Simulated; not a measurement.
# Rh6B2Tb2, r2SCAN: a self-consistent calculation at fixed positions

Program: an electronic-structure code (development build), plane waves with its own PAW datasets. The cell is disordered. It was generated, and needn't be a real material.

## Input

Lengths are in Å, energies in eV and positions fractional. Keys for the starting density, mixing and convergence are left out.

```yaml
crystal:
  lattice:
    - [5.165698, 0.220652, 0.058899]
    - [0.112898, 5.417233, -0.038393]
    - [0.517245, -0.020483, 5.967755]
  atoms:
    - { symbol: Rh, position: [0.787067, 0.964389, 0.354729] }
    - { symbol: Rh, position: [0.47925, 0.726905, 0.615279] }
    - { symbol: Rh, position: [0.319966, 0.190895, 0.564176] }
    - { symbol: Rh, position: [0.603307, 0.376672, 0.22566] }
    - { symbol: Rh, position: [0.798248, 0.348694, 0.599013] }
    - { symbol: Rh, position: [0.11205, 0.45488, 0.265545] }
    - { symbol: B, position: [0.401758, 0.498832, 0.934278] }
    - { symbol: B, position: [0.072195, 0.771789, 0.547976] }
    - { symbol: Tb, position: [0.85281, 0.714937, 0.931914] }
    - { symbol: Tb, position: [0.31181, 0.966034, 0.133403] }
kpoints:
  mp_grid: { grid: [4, 4, 3], shift: [0.5, 0.5, 0.0] }
magnetization:
  spin_polarized: false
scf:
  occupations: { method: fermi_dirac }
  lower_state_search: standard
hamiltonian:
  pseudopotentials: { kind: paw }
  xc: r2scan
basis:
  ecutwfc: 500
```

## Result

- Free energy: -58707.0309 eV per cell, -5870.7031 eV per atom (its zero depends on the PAW datasets)
- Energy extrapolated to zero smearing: -58706.8512 eV per cell
- Valence electrons: 146
- k-points at the start of the run: 24
- Spin: not polarised

Electrons near each atom are the smooth valence density's integral over a sphere (radii in Å: Rh 1.40, B 1.15, Tb 1.40). The spheres may overlap, only waves up to 11 Å⁻¹ are summed, and the values aren't ionic charges.

| Atom | Electrons |
|---|---|
| Rh 1 | 16.51 |
| Rh 2 | 16.41 |
| Rh 3 | 16.24 |
| Rh 4 | 16.51 |
| Rh 5 | 16.36 |
| Rh 6 | 16.46 |
| B 7 | 2.54 |
| B 8 | 2.61 |
| Tb 9 | 17.02 |
| Tb 10 | 16.94 |

Long-wave Fourier components of the smooth valence density, as its integral over the cell times exp(-iG·r), in electrons:

| h k l | d, Å | Re | Im |
|---|---|---|---|
| 0 0 1 | 5.961 | -19.9 | -20.7 |
| 0 1 0 | 5.407 | -5.57 | -1.00 |
| 1 0 0 | 5.135 | -9.60 | 7.94 |
| 1 0 1 | 4.095 | 2.61 | -5.62 |
| 0 1 -1 | 4.035 | 11.5 | 24.2 |
| 0 1 1 | 3.975 | -12.4 | 15.4 |
| 1 1 0 | 3.850 | -12.7 | -7.19 |
| 1 0 -1 | 3.715 | 13.4 | 0.81 |
| 1 -1 0 | 3.609 | -0.67 | -12.9 |
| 1 1 1 | 3.331 | 9.79 | 2.28 |
| 1 -1 1 | 3.201 | 3.87 | -13.7 |
| 1 1 -1 | 3.145 | -21.1 | 5.31 |
| 1 -1 -1 | 2.985 | 2.49 | -24.7 |
| 0 0 2 | 2.981 | -3.07 | -21.9 |

This state isn't known to be the ground state.
